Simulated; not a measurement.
# Tl2Se4Al2, PBE: a self-consistent calculation at fixed positions

Program: an electronic-structure code (development build), plane waves with its own PAW datasets. The cell is strained, with displaced atoms. It was generated, and needn't be a real material.

## Input

Lengths are in Å, energies in eV and positions fractional. Keys for the starting density, mixing and convergence are left out.

```yaml
crystal:
  lattice:
    - [-0.002194, -0.000823, 6.155874]
    - [3.956568, -3.952164, 3.077056]
    - [3.951422, 3.944824, -3.079877]
  atoms:
    - { symbol: Tl, position: [0.257649, 0.977861, 0.016851] }
    - { symbol: Tl, position: [0.735018, 0.998305, 0.008551] }
    - { symbol: Se, position: [0.653585, 0.525412, 0.801514] }
    - { symbol: Se, position: [0.180279, 0.182066, 0.506143] }
    - { symbol: Se, position: [0.348524, 0.503739, 0.162755] }
    - { symbol: Se, position: [0.840199, 0.828418, 0.499471] }
    - { symbol: Al, position: [0.786318, 0.516398, 0.536677] }
    - { symbol: Al, position: [0.271557, 0.517429, 0.490112] }
kpoints:
  mp_grid: { grid: [4, 3, 3], shift: [0.5, 0.5, 0.5] }
magnetization:
  spin_polarized: false
scf:
  occupations: { method: fermi_dirac }
  lower_state_search: "off"
hamiltonian:
  pseudopotentials: { kind: paw }
  xc: pbe
basis:
  ecutwfc: 420
```

## Result

- Free energy: -45844.5246 eV per cell, -5730.5656 eV per atom (its zero depends on the PAW datasets)
- Energy extrapolated to zero smearing: -45844.5239 eV per cell
- Valence electrons: 96
- k-points at the start of the run: 18
- Spin: not polarised

Electrons near each atom are the smooth valence density's integral over a sphere (radii in Å: Tl 1.40, Se 1.40, Al 1.40). The spheres may overlap, only waves up to 11 Å⁻¹ are summed, and the values aren't ionic charges.

| Atom | Electrons |
|---|---|
| Tl 1 | 11.21 |
| Tl 2 | 11.21 |
| Se 3 | 15.31 |
| Se 4 | 15.09 |
| Se 5 | 15.12 |
| Se 6 | 15.19 |
| Al 7 | 2.56 |
| Al 8 | 2.42 |

Long-wave Fourier components of the smooth valence density, as its integral over the cell times exp(-iG·r), in electrons:

| h k l | d, Å | Re | Im |
|---|---|---|---|
| 0 1 0 | 5.593 | 1.77 | 4.08 |
| 0 0 1 | 5.582 | 0.96 | 0.45 |
| 1 0 -1 | 4.859 | -0.68 | -1.10 |
| 1 1 0 | 4.856 | -1.73 | 0.14 |
| 1 1 -1 | 4.856 | 0.29 | 2.13 |
| 1 0 0 | 4.854 | -3.83 | -0.81 |
| 0 1 1 | 3.954 | -3.28 | -0.18 |
| 0 1 -1 | 3.948 | -1.17 | 4.61 |
| 2 1 -1 | 3.078 | 28.9 | -10.4 |
| 1 -1 -1 | 3.068 | -33.6 | 0.48 |
| 1 2 0 | 3.067 | -30.9 | 4.92 |
| 1 -1 0 | 3.066 | 34.1 | 0.56 |
| 1 2 -1 | 3.065 | 36.0 | -6.22 |
| 1 0 -2 | 3.065 | 32.5 | -5.44 |

This state isn't known to be the ground state.
